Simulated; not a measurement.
# Ga2Hf4, r2SCAN: a self-consistent calculation at fixed positions

Program: an electronic-structure code (development build), plane waves with its own PAW datasets. The cell is strained, with displaced atoms. It was generated, and needn't be a real material.

## Input

Lengths are in Å, energies in eV and positions fractional. Keys for the starting density, mixing and convergence are left out.

```yaml
crystal:
  lattice:
    - [0.092149, 0.028107, 5.19911]
    - [3.461274, -3.410183, 2.64002]
    - [3.281983, 3.323041, -2.523572]
  atoms:
    - { symbol: Ga, position: [0.238839, 0.005505, 0.990753] }
    - { symbol: Ga, position: [0.764159, 0.998109, 0.009122] }
    - { symbol: Hf, position: [0.662387, 0.46887, 0.831427] }
    - { symbol: Hf, position: [0.16092, 0.171686, 0.508196] }
    - { symbol: Hf, position: [0.369143, 0.493046, 0.195474] }
    - { symbol: Hf, position: [0.852549, 0.82458, 0.51333] }
kpoints:
  mp_grid: { grid: [4, 4, 4], shift: [0.5, 0.0, 0.5] }
magnetization:
  spin_polarized: false
scf:
  occupations: { method: fermi_dirac }
  lower_state_search: "off"
hamiltonian:
  pseudopotentials: { kind: paw }
  xc: r2scan
basis:
  ecutwfc: 500
```

## Result

- Free energy: -70515.1088 eV per cell, -11752.5181 eV per atom (its zero depends on the PAW datasets)
- Energy extrapolated to zero smearing: -70515.0151 eV per cell
- Valence electrons: 130
- k-points at the start of the run: 32
- Spin: not polarised

Electrons near each atom are the smooth valence density's integral over a sphere (radii in Å: Ga 1.40, Hf 1.40). The spheres may overlap, only waves up to 11 Å⁻¹ are summed, and the values aren't ionic charges.

| Atom | Electrons |
|---|---|
| Ga 1 | 12.56 |
| Ga 2 | 12.57 |
| Hf 3 | 23.94 |
| Hf 4 | 23.91 |
| Hf 5 | 23.88 |
| Hf 6 | 23.89 |

Long-wave Fourier components of the smooth valence density, as its integral over the cell times exp(-iG·r), in electrons:

| h k l | d, Å | Re | Im |
|---|---|---|---|
| 0 1 0 | 4.836 | -0.85 | -5.26 |
| 0 0 1 | 4.711 | -3.34 | 1.44 |
| 1 1 0 | 4.187 | 9.30 | 1.14 |
| 1 0 0 | 4.143 | 0.21 | 1.48 |
| 1 1 -1 | 4.097 | 3.23 | -1.02 |
| 1 0 -1 | 4.047 | -2.77 | -0.85 |
| 0 1 -1 | 3.380 | -14.9 | -5.22 |
| 0 1 1 | 3.369 | -11.2 | 0.34 |
| 1 2 0 | 2.660 | -53.8 | -2.62 |
| 1 2 -1 | 2.639 | 41.4 | 3.90 |
| 1 1 1 | 2.629 | 46.2 | -3.34 |
| 1 -1 0 | 2.626 | 49.6 | -5.38 |
| 1 0 1 | 2.621 | -45.9 | 7.58 |
| 1 -1 -1 | 2.599 | -46.9 | 1.82 |

This state isn't known to be the ground state.
